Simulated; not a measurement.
# Ag2Fe2S4, a composed functional: a self-consistent calculation at fixed positions

Program: an electronic-structure code (development build), plane waves with its own PAW datasets. The cell matches entry 9004979 of the Crystallography Open Database, at 1.040 times its volume per atom.

## Input

Lengths are in Å, energies in eV and positions fractional. Keys for the starting density, mixing and convergence are left out.

```yaml
crystal:
  lattice:
    - [-2.75448036, 2.75448036, 5.49563691]
    - [2.75448036, -2.75448036, 5.49563691]
    - [2.75448036, 2.75448036, -5.49563691]
  atoms:
    - { symbol: Ag, position: [0.0, 0.0, 0.0] }
    - { symbol: Ag, position: [0.75, 0.25, 0.5] }
    - { symbol: Fe, position: [0.5, 0.5, 0.0] }
    - { symbol: Fe, position: [0.25, 0.75, 0.5] }
    - { symbol: S, position: [0.375, 0.4107, 0.5357] }
    - { symbol: S, position: [0.5893, 0.125, 0.9643] }
    - { symbol: S, position: [0.875, 0.8393, 0.4643] }
    - { symbol: S, position: [0.1607, 0.625, 0.0357] }
kpoints:
  mp_grid: { grid: [2, 2, 3], shift: [0, 0, 0] }
magnetization:
  spin_polarized: false
scf:
  occupations: { method: fermi_dirac }
hamiltonian:
  pseudopotentials: { kind: paw }
  xc: { exchange: pbesol, correlation: pbesol, exx: { coeff: 0.327 } }
basis:
  ecutwfc: 420
```

## Result

The hybrid ran on the mesh above. Its free energy and density were then corrected to a 4×4×5 mesh, by adding the change that a PBEsol run showed between the two meshes.

- Free energy: -27586.6082 eV per cell, -3448.3260 eV per atom (its zero depends on the PAW datasets)
- Valence electrons: 94
- k-points at the start of the run: 6
- Spin: not polarised

Electrons near each atom are the smooth valence density's integral over a sphere (radii in Å: Ag 1.40, Fe 1.40, S 1.32). The spheres may overlap, only waves up to 11 Å⁻¹ are summed, and the values aren't ionic charges.

| Atom | Electrons |
|---|---|
| Ag 1 | 18.13 |
| Ag 2 | 18.13 |
| Fe 3 | 15.67 |
| Fe 4 | 15.67 |
| S 5 | 5.41 |
| S 6 | 5.42 |
| S 7 | 5.42 |
| S 8 | 5.41 |

Long-wave Fourier components of the smooth valence density, as its integral over the cell times exp(-iG·r), in electrons:

| h k l | d, Å | Re | Im |
|---|---|---|---|
| 0 1 0 | 4.925 | 0.96 | -0.89 |
| 0 1 -1 | 4.925 | 0.87 | 0.93 |
| 1 0 0 | 4.925 | 0.89 | 0.96 |
| 1 0 -1 | 4.925 | 0.93 | -0.87 |
| 1 -1 0 | 3.895 | 0.00 | -0.03 |
| 0 2 -1 | 3.178 | 49.6 | -11.2 |
| 1 1 0 | 3.178 | 49.7 | 11.1 |
| 2 0 -1 | 3.178 | 49.6 | -11.2 |
| 1 1 -2 | 3.178 | 49.7 | 11.1 |
| 1 2 -2 | 3.051 | 2.34 | -2.21 |
| 1 2 -1 | 3.051 | 2.21 | 2.33 |
| 2 1 -1 | 3.051 | 2.33 | -2.21 |
| 2 1 -2 | 3.051 | 2.21 | 2.34 |
| 1 -1 -1 | 2.755 | 37.0 | -0.01 |

This state isn't known to be the ground state.
